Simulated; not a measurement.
# Se8Cu2Cr4, a composed functional: a self-consistent calculation at fixed positions

Program: an electronic-structure code (development build), plane waves with its own PAW datasets. The cell is a known structure type with other elements put in, at an estimated volume. It was generated, and needn't be a real material.

## Input

Lengths are in Å, energies in eV and positions fractional. Keys for the starting density, mixing and convergence are left out.

```yaml
crystal:
  lattice:
    - [-3.863795, 3.863795, 4.976875]
    - [3.863795, -3.863795, 4.976875]
    - [3.863795, 3.863795, -4.976875]
  atoms:
    - { symbol: Se, position: [0.148, 0.4, 0.308] }
    - { symbol: Se, position: [0.6, 0.908, 0.748] }
    - { symbol: Se, position: [0.092, 0.84, 0.692] }
    - { symbol: Se, position: [0.16, 0.852, 0.252] }
    - { symbol: Se, position: [0.602, 0.41, 0.752] }
    - { symbol: Se, position: [0.15, 0.398, 0.808] }
    - { symbol: Se, position: [0.658, 0.85, 0.248] }
    - { symbol: Se, position: [0.59, 0.342, 0.192] }
    - { symbol: Cu, position: [0.0, 0.0, 0.0] }
    - { symbol: Cu, position: [0.75, 0.25, 0.5] }
    - { symbol: Cr, position: [0.375, 0.65, 0.775] }
    - { symbol: Cr, position: [0.35, 0.125, 0.725] }
    - { symbol: Cr, position: [0.875, 0.6, 0.225] }
    - { symbol: Cr, position: [0.4, 0.625, 0.275] }
kpoints:
  mp_grid: { grid: [3, 3, 4], shift: [0.0, 0.0, 0.5] }
magnetization:
  spin_polarized: false
scf:
  occupations: { method: fermi_dirac, width: 0.1331 }
  lower_state_search: "off"
hamiltonian:
  pseudopotentials: { kind: paw }
  xc: { exchange: { rpw86: 0.18, pbe: 0.82 }, correlation: lyp }
basis:
  ecutwfc: 420
```

## Result

- Free energy: -70593.6461 eV per cell, -5042.4033 eV per atom (its zero depends on the PAW datasets)
- Energy extrapolated to zero smearing: -70592.9337 eV per cell
- Valence electrons: 222
- k-points at the start of the run: 12
- Spin: not polarised

Electrons near each atom are the smooth valence density's integral over a sphere (radii in Å: Se 1.40, Cu 1.40, Cr 1.40). The spheres may overlap, only waves up to 11 Å⁻¹ are summed, and the values aren't ionic charges.

| Atom | Electrons |
|---|---|
| Se 1 | 15.06 |
| Se 2 | 15.06 |
| Se 3 | 15.06 |
| Se 4 | 15.06 |
| Se 5 | 15.06 |
| Se 6 | 15.06 |
| Se 7 | 15.06 |
| Se 8 | 15.06 |
| Cu 9 | 18.41 |
| Cu 10 | 18.41 |
| Cr 11 | 13.23 |
| Cr 12 | 13.23 |
| Cr 13 | 13.23 |
| Cr 14 | 13.23 |

Long-wave Fourier components of the smooth valence density, as its integral over the cell times exp(-iG·r), in electrons:

| h k l | d, Å | Re | Im |
|---|---|---|---|
| 0 1 0 | 6.104 | -6.12 | 6.12 |
| 0 1 -1 | 6.104 | -6.12 | -6.12 |
| 1 0 0 | 6.104 | -6.12 | -6.12 |
| 1 0 -1 | 6.104 | -6.12 | 6.12 |
| 1 -1 1 | 3.864 | 31.3 | 0.00 |
| 1 -1 -1 | 3.864 | 31.3 | 0.00 |
| 0 2 -1 | 3.679 | 30.3 | -10.2 |
| 1 1 0 | 3.679 | 30.3 | 10.2 |
| 1 1 -2 | 3.679 | 30.3 | 10.2 |
| 2 0 -1 | 3.679 | 30.3 | -10.2 |
| 0 1 1 | 3.265 | 20.3 | 24.1 |
| 0 1 -2 | 3.265 | 24.1 | -20.3 |
| 1 0 1 | 3.265 | 24.1 | -20.3 |
| 1 0 -2 | 3.265 | 20.3 | 24.1 |

This state isn't known to be the ground state.
